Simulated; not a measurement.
# Mn4S4, r2SCAN: a self-consistent calculation at fixed positions

Program: an electronic-structure code (development build), plane waves with its own PAW datasets. The cell matches entry 1538836 of the Crystallography Open Database, at 1.039 times its volume per atom.

## Input

Lengths are in Å, energies in eV and positions fractional. Keys for the starting density, mixing and convergence are left out.

```yaml
crystal:
  lattice:
    - [4.047227, 0.0, 0.0]
    - [-4.047226, 7.010008, 0.0]
    - [0.0, 0.0, 6.528635]
  atoms:
    - { symbol: Mn, position: [0.3333, 0.33335, 0.0], spin: 4.5 }
    - { symbol: Mn, position: [0.3333, 0.83335, 0.0], spin: 4.5 }
    - { symbol: Mn, position: [0.6666, 0.16665, 0.5], spin: 4.5 }
    - { symbol: Mn, position: [0.6666, 0.66665, 0.5], spin: 4.5 }
    - { symbol: S, position: [0.3333, 0.33335, 0.375] }
    - { symbol: S, position: [0.3333, 0.83335, 0.375] }
    - { symbol: S, position: [0.6666, 0.16665, 0.875] }
    - { symbol: S, position: [0.6666, 0.66665, 0.875] }
kpoints:
  mp_grid: { grid: [5, 3, 3], shift: [0.5, 0.0, 0.5] }
magnetization:
  spin_polarized: true
scf:
  occupations: { method: methfessel_paxton, width: 0.0583 }
hamiltonian:
  pseudopotentials: { kind: paw }
  xc: r2scan
basis:
  ecutwfc: 500
```

## Result

- Free energy: -19247.9992 eV per cell, -2405.9999 eV per atom (its zero depends on the PAW datasets)
- Energy extrapolated to zero smearing: -19247.9992 eV per cell
- Valence electrons: 84
- k-points at the start of the run: 23 (the crystal's symmetry wasn't imposed)
- Spin: collinear
- Total spin moment of the cell: about 0.0 μB

Electrons near each atom are the smooth valence density's integral over a sphere (radii in Å: Mn 1.40, S 1.32). The spheres may overlap, only waves up to 11 Å⁻¹ are summed, and the values aren't ionic charges. The spin moments are the program's own, from other spheres that don't overlap.

| Atom | Electrons | Spin moment, μB |
|---|---|---|
| Mn 1 | 13.96 | -4.24 |
| Mn 2 | 13.96 | 4.24 |
| Mn 3 | 13.96 | 4.24 |
| Mn 4 | 13.96 | -4.24 |
| S 5 | 5.45 | 0.00 |
| S 6 | 5.45 | 0.00 |
| S 7 | 5.45 | 0.00 |
| S 8 | 5.45 | 0.00 |

Long-wave Fourier components of the smooth valence density, as its integral over the cell times exp(-iG·r), in electrons:

| h k l | d, Å | Re | Im |
|---|---|---|---|
| 0 2 0 | 3.505 | -29.1 | 0.00 |
| 1 0 0 | 3.505 | -29.1 | -0.01 |
| 1 -2 0 | 3.505 | -29.1 | -0.01 |
| 0 0 2 | 3.264 | 43.1 | 12.3 |
| 0 2 1 | 3.088 | 6.88 | 29.4 |
| 0 2 -1 | 3.088 | -6.88 | 29.4 |
| 1 0 1 | 3.088 | -6.87 | -29.4 |
| 1 0 -1 | 3.088 | 6.89 | -29.4 |
| 1 -2 1 | 3.088 | 6.87 | 29.4 |
| 1 -2 -1 | 3.088 | -6.89 | 29.4 |
| 0 2 2 | 2.389 | -17.8 | -3.07 |
| 0 2 -2 | 2.389 | -17.8 | 3.07 |
| 1 0 2 | 2.389 | -17.8 | -3.08 |
| 1 0 -2 | 2.389 | -17.8 | 3.07 |

This state isn't known to be the ground state.
